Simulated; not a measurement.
# NbTe6Li2, r2SCAN: a self-consistent calculation at fixed positions

Program: an electronic-structure code (development build), plane waves with its own PAW datasets. The cell is a known structure type with other elements put in, then strained and with its atoms displaced. It was generated, and needn't be a real material.

## Input

Lengths are in Å, energies in eV and positions fractional. Keys for the starting density, mixing and convergence are left out.

```yaml
crystal:
  lattice:
    - [3.360321, 6.134043, 0.101584]
    - [-3.016686, 5.935645, 0.020542]
    - [0.075389, 0.065591, 6.484602]
  atoms:
    - { symbol: Nb, position: [0.006707, 0.991762, 0.005468] }
    - { symbol: Te, position: [0.321626, 0.657257, 0.260313] }
    - { symbol: Te, position: [0.95851, 0.369113, 0.262162] }
    - { symbol: Te, position: [0.662662, 0.00769, 0.270273] }
    - { symbol: Te, position: [0.00246, 0.680702, 0.72296] }
    - { symbol: Te, position: [0.689079, 0.31685, 0.720037] }
    - { symbol: Te, position: [0.34414, 0.003906, 0.729761] }
    - { symbol: Li, position: [0.337719, 0.316106, 0.500793] }
    - { symbol: Li, position: [0.694447, 0.660699, 0.495085] }
kpoints:
  mp_grid: { grid: [3, 4, 3], shift: [0.5, 0.0, 0.0] }
magnetization:
  spin_polarized: false
scf:
  occupations: { method: fermi_dirac }
  lower_state_search: "off"
hamiltonian:
  pseudopotentials: { kind: paw }
  xc: r2scan
basis:
  ecutwfc: 500
```

## Result

- Free energy: -46944.1813 eV per cell, -5216.0201 eV per atom (its zero depends on the PAW datasets)
- Energy extrapolated to zero smearing: -46944.0674 eV per cell
- Valence electrons: 115
- k-points at the start of the run: 19
- Spin: not polarised

Electrons near each atom are the smooth valence density's integral over a sphere (radii in Å: Nb 1.40, Te 1.40, Li 1.40). The spheres may overlap, only waves up to 11 Å⁻¹ are summed, and the values aren't ionic charges.

| Atom | Electrons |
|---|---|
| Nb 1 | 11.12 |
| Te 2 | 14.06 |
| Te 3 | 14.07 |
| Te 4 | 14.06 |
| Te 5 | 14.05 |
| Te 6 | 14.01 |
| Te 7 | 14.05 |
| Li 8 | 3.10 |
| Li 9 | 3.22 |

Long-wave Fourier components of the smooth valence density, as its integral over the cell times exp(-iG·r), in electrons:

| h k l | d, Å | Re | Im |
|---|---|---|---|
| 0 0 1 | 6.482 | -4.66 | -0.82 |
| 1 1 0 | 6.026 | 8.48 | 2.70 |
| 1 0 0 | 5.773 | 9.44 | 3.70 |
| 0 1 0 | 5.497 | 7.26 | 0.68 |
| 1 1 1 | 4.456 | 12.6 | -1.93 |
| 1 0 1 | 4.378 | 12.7 | -1.91 |
| 1 1 -1 | 4.372 | 10.9 | -0.33 |
| 1 0 -1 | 4.247 | 9.12 | -2.49 |
| 0 1 -1 | 4.217 | 9.76 | -3.66 |
| 0 1 1 | 4.169 | 11.8 | 5.56 |
| 2 1 0 | 3.492 | -10.6 | -0.75 |
| 1 2 0 | 3.310 | -20.4 | 2.14 |
| 0 0 2 | 3.241 | -46.7 | -4.55 |
| 1 -1 0 | 3.184 | -24.5 | -3.80 |

This state isn't known to be the ground state.
